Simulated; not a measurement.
# Ag4Be8, a composed functional: a self-consistent calculation at fixed positions

Program: an electronic-structure code (development build), plane waves with its own PAW datasets. The cell is strained, with displaced atoms. It was generated, and needn't be a real material.

## Input

Lengths are in Å, energies in eV and positions fractional. Keys for the starting density, mixing and convergence are left out.

```yaml
crystal:
  lattice:
    - [-3.254405, -0.069145, 3.165379]
    - [3.164198, -0.019344, 3.075172]
    - [0.0498, 6.476654, -0.088489]
  atoms:
    - { symbol: Ag, position: [0.011575, 0.98547, 0.993774] }
    - { symbol: Ag, position: [0.492686, 0.481948, 0.512382] }
    - { symbol: Ag, position: [0.998761, 0.500307, 0.249589] }
    - { symbol: Ag, position: [0.522583, 0.025403, 0.744504] }
    - { symbol: Be, position: [0.001709, 0.253619, 0.627048] }
    - { symbol: Be, position: [0.502092, 0.758929, 0.127294] }
    - { symbol: Be, position: [0.226845, 0.508882, 0.868064] }
    - { symbol: Be, position: [0.765545, 0.990813, 0.367699] }
    - { symbol: Be, position: [0.242934, 0.004311, 0.37024] }
    - { symbol: Be, position: [0.75274, 0.497597, 0.883035] }
    - { symbol: Be, position: [0.994825, 0.73842, 0.612642] }
    - { symbol: Be, position: [0.502556, 0.254155, 0.137783] }
kpoints:
  mp_grid: { grid: [4, 4, 3], shift: [0.5, 0.5, 0.5] }
magnetization:
  spin_polarized: false
scf:
  occupations: { method: fermi_dirac }
  lower_state_search: "off"
hamiltonian:
  pseudopotentials: { kind: paw }
  xc: { exchange: r2scan, correlation: pbe }
basis:
  ecutwfc: 500
```

## Result

- Free energy: -31160.1652 eV per cell, -2596.6804 eV per atom (its zero depends on the PAW datasets)
- Energy extrapolated to zero smearing: -31160.1303 eV per cell
- Valence electrons: 92
- k-points at the start of the run: 24
- Spin: not polarised

Electrons near each atom are the smooth valence density's integral over a sphere (radii in Å: Ag 1.40, Be 1.31). The spheres may overlap, only waves up to 11 Å⁻¹ are summed, and the values aren't ionic charges.

| Atom | Electrons |
|---|---|
| Ag 1 | 18.35 |
| Ag 2 | 18.37 |
| Ag 3 | 18.36 |
| Ag 4 | 18.36 |
| Be 5 | 2.19 |
| Be 6 | 2.11 |
| Be 7 | 2.13 |
| Be 8 | 2.15 |
| Be 9 | 2.13 |
| Be 10 | 2.13 |
| Be 11 | 2.14 |
| Be 12 | 2.09 |

Long-wave Fourier components of the smooth valence density, as its integral over the cell times exp(-iG·r), in electrons:

| h k l | d, Å | Re | Im |
|---|---|---|---|
| 0 0 1 | 6.474 | -0.60 | 1.74 |
| 1 0 0 | 4.537 | 0.51 | 0.56 |
| 0 1 0 | 4.410 | -0.22 | -2.70 |
| 1 0 -1 | 3.770 | 28.5 | 26.3 |
| 1 0 1 | 3.663 | 24.7 | -26.7 |
| 0 1 -1 | 3.661 | 23.0 | -22.1 |
| 0 1 1 | 3.629 | 27.7 | 28.0 |
| 0 0 2 | 3.237 | -0.34 | -2.01 |
| 1 -1 0 | 3.208 | -0.29 | -3.43 |
| 1 1 0 | 3.119 | 0.26 | 6.09 |
| 1 -1 -1 | 2.892 | -0.05 | -2.37 |
| 1 -1 1 | 2.858 | 0.25 | 0.06 |
| 1 1 -1 | 2.840 | 4.33 | -3.76 |
| 1 1 1 | 2.780 | -3.22 | -0.06 |

This state isn't known to be the ground state.
